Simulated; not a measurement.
# Os2Ni2Se4, PBE: a self-consistent calculation at fixed positions

Program: an electronic-structure code (development build), plane waves with its own PAW datasets. The cell is a known structure type with other elements put in, at an estimated volume. It was generated, and needn't be a real material.

## Input

Lengths are in Å, energies in eV and positions fractional. Keys for the starting density, mixing and convergence are left out.

```yaml
crystal:
  lattice:
    - [3.627328, 6.282706, 0.0]
    - [-1.813664, 3.141353, 0.0]
    - [0.0, -2.094236, 6.971594]
  atoms:
    - { symbol: Os, position: [0.074, 0.148, 0.444], spin: 2.0 }
    - { symbol: Os, position: [0.574, 0.148, 0.444], spin: 2.0 }
    - { symbol: Ni, position: [0.0, 0.0, 0.0], spin: 2.0 }
    - { symbol: Ni, position: [0.5, 0.0, 0.0], spin: 2.0 }
    - { symbol: Se, position: [0.132, 0.264, 0.792] }
    - { symbol: Se, position: [0.632, 0.264, 0.792] }
    - { symbol: Se, position: [0.3625, 0.725, 0.175] }
    - { symbol: Se, position: [0.8625, 0.725, 0.175] }
kpoints:
  mp_grid: { grid: [3, 6, 3], shift: [0.5, 0.5, 0.0] }
magnetization:
  spin_polarized: true
scf:
  occupations: { method: fermi_dirac }
hamiltonian:
  pseudopotentials: { kind: paw }
  xc: pbe
basis:
  ecutwfc: 420
```

## Result

- Free energy: -56320.2935 eV per cell, -7040.0367 eV per atom (its zero depends on the PAW datasets)
- Energy extrapolated to zero smearing: -56320.1416 eV per cell
- Valence electrons: 132
- k-points at the start of the run: 27
- Spin: collinear, with every site's spin moment under 0.01 μB

Electrons near each atom are the smooth valence density's integral over a sphere (radii in Å: Os 1.40, Ni 1.38, Se 1.40). The spheres may overlap, only waves up to 11 Å⁻¹ are summed, and the values aren't ionic charges.

| Atom | Electrons |
|---|---|
| Os 1 | 14.36 |
| Os 2 | 14.36 |
| Ni 3 | 17.72 |
| Ni 4 | 17.72 |
| Se 5 | 15.05 |
| Se 6 | 15.05 |
| Se 7 | 15.07 |
| Se 8 | 15.07 |

Long-wave Fourier components of the smooth valence density, as its integral over the cell times exp(-iG·r), in electrons:

| h k l | d, Å | Re | Im |
|---|---|---|---|
| 0 0 1 | 6.972 | 28.1 | -7.51 |
| 0 0 2 | 3.486 | 10.5 | 6.15 |
| 2 0 0 | 3.107 | 33.3 | -15.1 |
| 0 1 0 | 3.107 | 33.3 | -15.1 |
| 2 1 -1 | 3.107 | 33.3 | 15.1 |
| 2 0 -1 | 3.009 | -19.8 | 20.2 |
| 0 1 -1 | 3.009 | -19.8 | 20.2 |
| 2 1 0 | 3.009 | -19.8 | -20.2 |
| 2 0 1 | 2.693 | 47.4 | 13.7 |
| 0 1 1 | 2.693 | 47.4 | 13.7 |
| 2 1 -2 | 2.693 | 47.4 | -13.7 |
| 2 0 -2 | 2.512 | 2.16 | -10.7 |
| 0 1 -2 | 2.512 | 2.16 | -10.7 |
| 2 1 1 | 2.512 | 2.16 | 10.8 |

This state isn't known to be the ground state.
